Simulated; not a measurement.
# N2Ti2I2, HSE06: a self-consistent calculation at fixed positions

Program: an electronic-structure code (development build), plane waves with its own PAW datasets. The cell is strained, with displaced atoms. It was generated, and needn't be a real material.

## Input

Lengths are in Å, energies in eV and positions fractional. Keys for the starting density, mixing and convergence are left out.

```yaml
crystal:
  lattice:
    - [3.82643, -0.056208, 0.016295]
    - [-0.050133, 3.392698, -0.070496]
    - [0.037026, -0.179599, 8.707089]
  atoms:
    - { symbol: "N", position: [0.994071, 0.007373, 0.972821] }
    - { symbol: "N", position: [0.502255, 0.495289, 0.035539] }
    - { symbol: Ti, position: [0.998367, 0.506772, 0.067756], spin: 1.0 }
    - { symbol: Ti, position: [0.479816, 0.987474, 0.921996], spin: 1.0 }
    - { symbol: I, position: [0.974623, 0.995941, 0.320301] }
    - { symbol: I, position: [0.506063, 0.498504, 0.678914] }
kpoints:
  mp_grid: { grid: [3, 3, 1], shift: [0, 0, 0] }
magnetization:
  spin_polarized: true
scf:
  occupations: { method: fermi_dirac, width: 0.1046 }
hamiltonian:
  pseudopotentials: { kind: paw }
  xc: hse06
basis:
  ecutwfc: 420
```

## Result

The hybrid ran on the mesh above. Its free energy and density were then corrected to a 5×5×2 mesh, by adding the change that a PBE run showed between the two meshes.

- Free energy: -20807.6197 eV per cell, -3467.9366 eV per atom (its zero depends on the PAW datasets)
- Valence electrons: 68
- k-points at the start of the run: 5
- Spin: collinear, with every site's spin moment under 0.01 μB

Electrons near each atom are the smooth valence density's integral over a sphere (radii in Å: N 1.02, Ti 1.40, I 1.40). The spheres may overlap, only waves up to 11 Å⁻¹ are summed, and the values aren't ionic charges.

| Atom | Electrons |
|---|---|
| N 1 | 5.23 |
| N 2 | 5.16 |
| Ti 3 | 12.13 |
| Ti 4 | 11.85 |
| I 5 | 15.20 |
| I 6 | 15.22 |

Long-wave Fourier components of the smooth valence density, as its integral over the cell times exp(-iG·r), in electrons:

| h k l | d, Å | Re | Im |
|---|---|---|---|
| 0 0 1 | 8.701 | 15.7 | 0.32 |
| 0 0 2 | 4.351 | 2.36 | 0.24 |
| 1 0 0 | 3.825 | -0.07 | 1.58 |
| 1 0 1 | 3.511 | 2.18 | -27.6 |
| 1 0 -1 | 3.492 | -1.31 | 24.4 |
| 0 1 0 | 3.389 | -0.02 | 0.86 |
| 0 1 -1 | 3.203 | -0.35 | 11.7 |
| 0 1 1 | 3.115 | 0.04 | -10.5 |
| 0 0 3 | 2.900 | 27.5 | -0.05 |
| 1 0 2 | 2.884 | 0.77 | 5.03 |
| 1 0 -2 | 2.862 | 1.03 | -8.04 |
| 0 1 -2 | 2.729 | -0.16 | -27.2 |
| 0 1 2 | 2.622 | -1.04 | 26.5 |
| 1 -1 0 | 2.574 | 11.0 | 0.23 |

This state isn't known to be the ground state. A hybrid can settle in a wrong state on a partly filled d or f shell, so these values are doubtful.
